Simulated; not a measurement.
# Ba2Fe4O4, r2SCAN: a self-consistent calculation at fixed positions

Program: an electronic-structure code (development build), plane waves with its own PAW datasets. The cell is a known structure type with other elements put in, at an estimated volume. It was generated, and needn't be a real material.

## Input

Lengths are in Å, energies in eV and positions fractional. Keys for the starting density, mixing and convergence are left out.

```yaml
crystal:
  lattice:
    - [0.0, 5.621618, 0.0]
    - [5.621618, 0.0, 0.0]
    - [2.810809, 2.810809, -4.943723]
  atoms:
    - { symbol: Ba, position: [0.875, 0.125, 0.75] }
    - { symbol: Ba, position: [0.125, 0.875, 0.25] }
    - { symbol: Fe, position: [0.5, 0.5, 0.0], spin: 4.0 }
    - { symbol: Fe, position: [0.5, 0.0, 0.5], spin: 4.0 }
    - { symbol: Fe, position: [0.0, 0.5, 0.0], spin: 4.0 }
    - { symbol: Fe, position: [0.5, 0.5, 0.5], spin: 4.0 }
    - { symbol: O, position: [0.385, 0.135, 0.73] }
    - { symbol: O, position: [0.135, 0.385, 0.23] }
    - { symbol: O, position: [0.615, 0.865, 0.27] }
    - { symbol: O, position: [0.865, 0.615, 0.77] }
kpoints:
  mp_grid: { grid: [4, 4, 4], shift: [0.0, 0.0, 0.0] }
magnetization:
  spin_polarized: true
scf:
  occupations: { method: fermi_dirac, width: 0.142 }
hamiltonian:
  pseudopotentials: { kind: paw }
  xc: r2scan
basis:
  ecutwfc: 500
```

## Result

- Free energy: -32150.3663 eV per cell, -3215.0366 eV per atom (its zero depends on the PAW datasets)
- Energy extrapolated to zero smearing: -32150.2448 eV per cell
- Valence electrons: 108
- k-points at the start of the run: 13
- Spin: collinear
- Total spin moment of the cell: about 12.0 μB

Electrons near each atom are the smooth valence density's integral over a sphere (radii in Å: Ba 1.40, Fe 1.40, O 0.95). The spheres may overlap, only waves up to 11 Å⁻¹ are summed, and the values aren't ionic charges. The spin moments are the program's own, from other spheres that don't overlap.

| Atom | Electrons | Spin moment, μB |
|---|---|---|
| Ba 1 | 7.45 | -0.02 |
| Ba 2 | 7.45 | -0.02 |
| Fe 3 | 16.13 | 2.60 |
| Fe 4 | 16.13 | 2.60 |
| Fe 5 | 16.13 | 2.60 |
| Fe 6 | 16.13 | 2.60 |
| O 7 | 5.81 | 0.11 |
| O 8 | 5.81 | 0.11 |
| O 9 | 5.81 | 0.11 |
| O 10 | 5.81 | 0.11 |

Long-wave Fourier components of the smooth valence density, as its integral over the cell times exp(-iG·r), in electrons:

| h k l | d, Å | Re | Im |
|---|---|---|---|
| 0 1 0 | 4.887 | -19.7 | 0.00 |
| 0 1 1 | 4.887 | -19.7 | 0.00 |
| 1 0 0 | 4.887 | -19.7 | 0.00 |
| 1 0 1 | 4.887 | 19.7 | 0.00 |
| 1 1 0 | 3.098 | -10.8 | 0.00 |
| 1 1 2 | 3.098 | 10.8 | 0.00 |
| 1 -1 1 | 3.098 | 10.8 | 0.00 |
| 1 -1 -1 | 3.098 | -10.8 | 0.00 |
| 0 1 2 | 2.843 | -28.5 | 0.00 |
| 0 1 -1 | 2.843 | -28.5 | 0.00 |
| 1 0 2 | 2.843 | -28.5 | 0.00 |
| 1 0 -1 | 2.843 | 28.5 | 0.00 |
| 0 2 1 | 2.811 | 23.2 | 0.00 |
| 2 0 1 | 2.811 | -23.2 | 0.00 |

This state isn't known to be the ground state.
